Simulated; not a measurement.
# ScV2O8K3, PBEsol: a self-consistent calculation at fixed positions

Program: an electronic-structure code (development build), plane waves with its own PAW datasets. The cell is strained, with displaced atoms. It was generated, and needn't be a real material.

## Input

Lengths are in Å, energies in eV and positions fractional. Keys for the starting density, mixing and convergence are left out.

```yaml
crystal:
  lattice:
    - [5.91856121, -0.00066437, -0.00030792]
    - [-2.95985596, 5.1282229, -0.00033213]
    - [-0.00039932, -0.00072789, 7.68417473]
  atoms:
    - { symbol: Sc, position: [0.00037211, 0.99963897, 0.50398859] }
    - { symbol: V, position: [0.65784949, 0.32775305, 0.75307871] }
    - { symbol: V, position: [0.33533465, 0.66625953, 0.2561999] }
    - { symbol: O, position: [0.66605691, 0.33928331, 0.96239223] }
    - { symbol: O, position: [0.33730899, 0.67003076, 0.03294145] }
    - { symbol: O, position: [0.35000342, 0.16833059, 0.6671922] }
    - { symbol: O, position: [0.82969818, 0.16802597, 0.66403063] }
    - { symbol: O, position: [0.83267671, 0.66154399, 0.66496566] }
    - { symbol: O, position: [0.17498509, 0.3383523, 0.33841891] }
    - { symbol: O, position: [0.16375399, 0.83110121, 0.32671776] }
    - { symbol: O, position: [0.66146543, 0.82901714, 0.33239895] }
    - { symbol: K, position: [0.67255215, 0.33251928, 0.30988145] }
    - { symbol: K, position: [0.3318518, 0.66680307, 0.69425106] }
    - { symbol: K, position: [0.99712382, 0.00349266, 0.00289863] }
kpoints:
  mp_grid: { grid: [4, 4, 3], shift: [0.0, 0.0, 0.0] }
magnetization:
  spin_polarized: false
scf:
  occupations: { method: fermi_dirac }
  lower_state_search: "off"
hamiltonian:
  pseudopotentials: { kind: paw }
  xc: pbesol
basis:
  ecutwfc: 420
```

## Result

- Free energy: -16932.0044 eV per cell, -1209.4289 eV per atom (its zero depends on the PAW datasets)
- Energy extrapolated to zero smearing: -16932.0044 eV per cell
- Valence electrons: 112
- k-points at the start of the run: 26
- Spin: not polarised

Electrons near each atom are the smooth valence density's integral over a sphere (radii in Å: Sc 1.40, V 1.40, O 0.95, K 1.40). The spheres may overlap, only waves up to 11 Å⁻¹ are summed, and the values aren't ionic charges.

| Atom | Electrons |
|---|---|
| Sc 1 | 9.74 |
| V 2 | 14.55 |
| V 3 | 14.10 |
| O 4 | 5.72 |
| O 5 | 5.61 |
| O 6 | 5.70 |
| O 7 | 5.64 |
| O 8 | 5.63 |
| O 9 | 5.65 |
| O 10 | 5.63 |
| O 11 | 5.65 |
| K 12 | 7.84 |
| K 13 | 7.85 |
| K 14 | 7.79 |

Long-wave Fourier components of the smooth valence density, as its integral over the cell times exp(-iG·r), in electrons:

| h k l | d, Å | Re | Im |
|---|---|---|---|
| 0 0 1 | 7.684 | -13.9 | 0.24 |
| 0 1 0 | 5.128 | -2.44 | -0.08 |
| 1 -1 0 | 5.127 | -2.54 | -0.21 |
| 1 0 0 | 5.126 | -3.48 | 0.25 |
| 0 1 -1 | 4.266 | -23.7 | -0.20 |
| 0 1 1 | 4.265 | 10.8 | 0.18 |
| 1 -1 1 | 4.265 | 10.8 | -0.62 |
| 1 -1 -1 | 4.265 | -23.5 | 0.13 |
| 1 0 -1 | 4.264 | 9.96 | 0.98 |
| 1 0 1 | 4.264 | -23.3 | -0.58 |
| 0 0 2 | 3.842 | -20.5 | 0.76 |
| 0 1 -2 | 3.075 | 14.5 | 1.12 |
| 1 0 -2 | 3.075 | 19.6 | 1.42 |
| 1 -1 2 | 3.075 | 19.4 | 0.31 |

This state isn't known to be the ground state.
